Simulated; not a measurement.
# Au, r2SCAN with spin-orbit coupling: a self-consistent calculation at fixed positions

Program: an electronic-structure code (development build), plane waves with its own PAW datasets. The cell matches entry 9011612 of the Crystallography Open Database, at 1.012 times its volume per atom.

## Input

Lengths are in Å, energies in eV and positions fractional. Keys for the starting density, mixing and convergence are left out.

```yaml
crystal:
  lattice:
    - [0.0, 2.040308, 2.040308]
    - [2.040308, 0.0, 2.040308]
    - [2.040308, 2.040308, 0.0]
  atoms:
    - { symbol: Au, position: [0.0, 0.0, 0.0] }
kpoints:
  mp_grid: { grid: [8, 8, 8], shift: [0.0, 0.0, 0.0] }
magnetization:
  noncollinear: true
  spin_orbit: true
scf:
  occupations: { method: gaussian, width: 0.2511 }
hamiltonian:
  pseudopotentials: { kind: paw_fr }
  xc: r2scan
basis:
  ecutwfc: 500
```

## Result

- Free energy: -13138.5028 eV per cell, -13138.5028 eV per atom (its zero depends on the PAW datasets)
- Energy extrapolated to zero smearing: -13138.4939 eV per cell
- Valence electrons: 19
- k-points at the start of the run: 29
- Spin: spinor wavefunctions, with every site's spin moment under 0.01 μB

Electrons near each atom are the smooth valence density's integral over a sphere (radii in Å: Au 1.40). The spheres may overlap, only waves up to 11 Å⁻¹ are summed, and the values aren't ionic charges.

| Atom | Electrons |
|---|---|
| Au 1 | 17.90 |

Long-wave Fourier components of the smooth valence density, as its integral over the cell times exp(-iG·r), in electrons:

| h k l | d, Å | Re | Im |
|---|---|---|---|
| 0 0 1 | 2.356 | 9.01 | 0.00 |
| 0 1 0 | 2.356 | 9.01 | 0.00 |
| 1 0 0 | 2.356 | 9.01 | 0.00 |
| 1 1 1 | 2.356 | 9.01 | 0.00 |
| 0 1 1 | 2.040 | 7.31 | 0.00 |
| 1 0 1 | 2.040 | 7.31 | 0.00 |
| 1 1 0 | 2.040 | 7.31 | 0.00 |
| 0 1 -1 | 1.443 | 3.38 | 0.00 |
| 1 0 -1 | 1.443 | 3.38 | 0.00 |
| 1 1 2 | 1.443 | 3.38 | 0.00 |
| 1 2 1 | 1.443 | 3.38 | 0.00 |
| 1 -1 0 | 1.443 | 3.38 | 0.00 |
| 2 1 1 | 1.443 | 3.38 | 0.00 |
| 0 1 2 | 1.230 | 1.89 | 0.00 |

This state isn't known to be the ground state.
